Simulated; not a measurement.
# Eu4Se8Ge2, a composed functional: a self-consistent calculation at fixed positions

Program: an electronic-structure code (development build), plane waves with its own PAW datasets. The cell is strained, with displaced atoms. It was generated, and needn't be a real material.

## Input

Lengths are in Å, energies in eV and positions fractional. Keys for the starting density, mixing and convergence are left out.

```yaml
crystal:
  lattice:
    - [6.856834, -0.053813, -0.098183]
    - [-0.054514, 6.879716, -0.05572]
    - [-2.684769, -0.042867, 8.114893]
  atoms:
    - { symbol: Eu, position: [0.735614, 0.214962, 0.062027] }
    - { symbol: Eu, position: [0.312643, 0.689773, 0.980278] }
    - { symbol: Eu, position: [0.755205, 0.18722, 0.575812] }
    - { symbol: Eu, position: [0.219685, 0.733123, 0.421997] }
    - { symbol: Se, position: [0.114558, 0.275216, 0.401722] }
    - { symbol: Se, position: [0.906256, 0.809199, 0.612164] }
    - { symbol: Se, position: [0.09878, 0.284859, 0.907811] }
    - { symbol: Se, position: [0.90058, 0.777222, 0.089009] }
    - { symbol: Se, position: [0.51708, 0.439345, 0.255022] }
    - { symbol: Se, position: [0.484891, 0.973544, 0.736435] }
    - { symbol: Ge, position: [0.282112, 0.239518, 0.197978] }
    - { symbol: Ge, position: [0.708725, 0.758568, 0.788896] }
    - { symbol: Se, position: [0.456011, 0.967609, 0.246508] }
    - { symbol: Se, position: [0.504561, 0.43582, 0.766124] }
kpoints:
  mp_grid: { grid: [3, 3, 3], shift: [0.0, 0.0, 0.5] }
magnetization:
  spin_polarized: false
scf:
  occupations: { method: fermi_dirac }
  lower_state_search: standard
hamiltonian:
  pseudopotentials: { kind: paw }
  xc: { exchange: r2scan, correlation: pbesol }
basis:
  ecutwfc: 500
```

## Result

- Free energy: -87642.5265 eV per cell, -6260.1805 eV per atom (its zero depends on the PAW datasets)
- Energy extrapolated to zero smearing: -87642.2208 eV per cell
- Valence electrons: 224
- k-points at the start of the run: 14
- Spin: not polarised

Electrons near each atom are the smooth valence density's integral over a sphere (radii in Å: Eu 1.40, Se 1.40, Ge 1.40). The spheres may overlap, only waves up to 11 Å⁻¹ are summed, and the values aren't ionic charges.

| Atom | Electrons |
|---|---|
| Eu 1 | 14.68 |
| Eu 2 | 14.69 |
| Eu 3 | 14.71 |
| Eu 4 | 14.68 |
| Se 5 | 15.10 |
| Se 6 | 15.16 |
| Se 7 | 15.11 |
| Se 8 | 15.10 |
| Se 9 | 15.54 |
| Se 10 | 15.43 |
| Ge 11 | 13.71 |
| Ge 12 | 13.35 |
| Se 13 | 15.35 |
| Se 14 | 15.11 |

Long-wave Fourier components of the smooth valence density, as its integral over the cell times exp(-iG·r), in electrons:

| h k l | d, Å | Re | Im |
|---|---|---|---|
| 0 0 1 | 8.075 | 11.4 | -2.55 |
| 0 1 0 | 6.878 | 7.45 | -6.18 |
| 1 0 0 | 6.478 | -20.1 | -3.66 |
| 1 0 -1 | 6.128 | 23.1 | 1.36 |
| 0 1 -1 | 5.279 | 8.70 | -3.39 |
| 0 1 1 | 5.195 | -27.8 | 2.57 |
| 1 -1 0 | 4.764 | 6.34 | 10.1 |
| 1 1 0 | 4.669 | -2.20 | 17.8 |
| 1 -1 -1 | 4.591 | 19.5 | -0.69 |
| 1 1 -1 | 4.560 | -3.57 | -0.63 |
| 1 0 1 | 4.398 | -37.5 | -0.17 |
| 1 0 -2 | 4.079 | 17.4 | -0.41 |
| 0 0 2 | 4.037 | -18.7 | -6.49 |
| 1 -1 1 | 3.744 | -5.04 | 9.46 |

This state isn't known to be the ground state.
